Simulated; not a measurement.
# Ge4Fe6Ho, PBE: a self-consistent calculation at fixed positions

Program: an electronic-structure code (development build), plane waves with its own PAW datasets. The cell is a known structure type with other elements put in, at an estimated volume. It was generated, and needn't be a real material.

## Input

Lengths are in Å, energies in eV and positions fractional. Keys for the starting density, mixing and convergence are left out.

```yaml
crystal:
  lattice:
    - [0.0, 5.160687, 0.0]
    - [4.469697, -2.580344, 0.0]
    - [2.976157, 0.0, -6.703441]
  atoms:
    - { symbol: Ge, position: [0.333, 0.666, 0.5] }
    - { symbol: Ge, position: [0.667, 0.334, 0.5] }
    - { symbol: Ge, position: [0.126, 0.252, 0.878] }
    - { symbol: Ge, position: [0.874, 0.748, 0.122] }
    - { symbol: Fe, position: [0.401, 0.802, 0.191] }
    - { symbol: Fe, position: [0.599, 0.198, 0.809] }
    - { symbol: Ho, position: [0.0, 0.0, 0.5] }
    - { symbol: Fe, position: [0.605, 0.71, 0.81] }
    - { symbol: Fe, position: [0.895, 0.29, 0.19] }
    - { symbol: Fe, position: [0.395, 0.29, 0.19] }
    - { symbol: Fe, position: [0.105, 0.71, 0.81] }
kpoints:
  mp_grid: { grid: [4, 5, 3], shift: [0.0, 0.0, 0.0] }
magnetization:
  spin_polarized: false
scf:
  occupations: { method: fermi_dirac, width: 0.0922 }
  lower_state_search: "off"
hamiltonian:
  pseudopotentials: { kind: paw }
  xc: pbe
basis:
  ecutwfc: 420
```

## Result

- Free energy: -55373.7891 eV per cell, -5033.9808 eV per atom (its zero depends on the PAW datasets)
- Energy extrapolated to zero smearing: -55373.2855 eV per cell
- Valence electrons: 173
- k-points at the start of the run: 31
- Spin: not polarised

Electrons near each atom are the smooth valence density's integral over a sphere (radii in Å: Ge 1.40, Fe 1.40, Ho 1.40). The spheres may overlap, only waves up to 11 Å⁻¹ are summed, and the values aren't ionic charges.

| Atom | Electrons |
|---|---|
| Ge 1 | 13.28 |
| Ge 2 | 13.28 |
| Ge 3 | 13.47 |
| Ge 4 | 13.47 |
| Fe 5 | 15.97 |
| Fe 6 | 15.97 |
| Ho 7 | 19.53 |
| Fe 8 | 15.94 |
| Fe 9 | 15.94 |
| Fe 10 | 15.94 |
| Fe 11 | 15.94 |

Long-wave Fourier components of the smooth valence density, as its integral over the cell times exp(-iG·r), in electrons:

| h k l | d, Å | Re | Im |
|---|---|---|---|
| 0 0 1 | 6.703 | 6.56 | 0.00 |
| 1 0 0 | 4.363 | -0.64 | 0.00 |
| 1 -1 0 | 4.363 | -0.64 | 0.00 |
| 0 1 1 | 4.363 | -16.1 | 0.00 |
| 0 1 0 | 4.085 | -0.08 | 0.00 |
| 1 0 1 | 4.084 | -4.89 | 0.00 |
| 1 -1 -1 | 4.084 | -4.89 | 0.00 |
| 0 0 2 | 3.352 | -17.7 | 0.00 |
| 1 -1 1 | 3.341 | 2.01 | 0.00 |
| 1 0 -1 | 3.341 | 2.01 | 0.00 |
| 0 1 2 | 3.340 | 11.2 | 0.00 |
| 0 1 -1 | 2.991 | 2.02 | 0.00 |
| 1 -1 -2 | 2.989 | 23.1 | 0.00 |
| 1 0 2 | 2.989 | 23.1 | 0.00 |

This state isn't known to be the ground state.
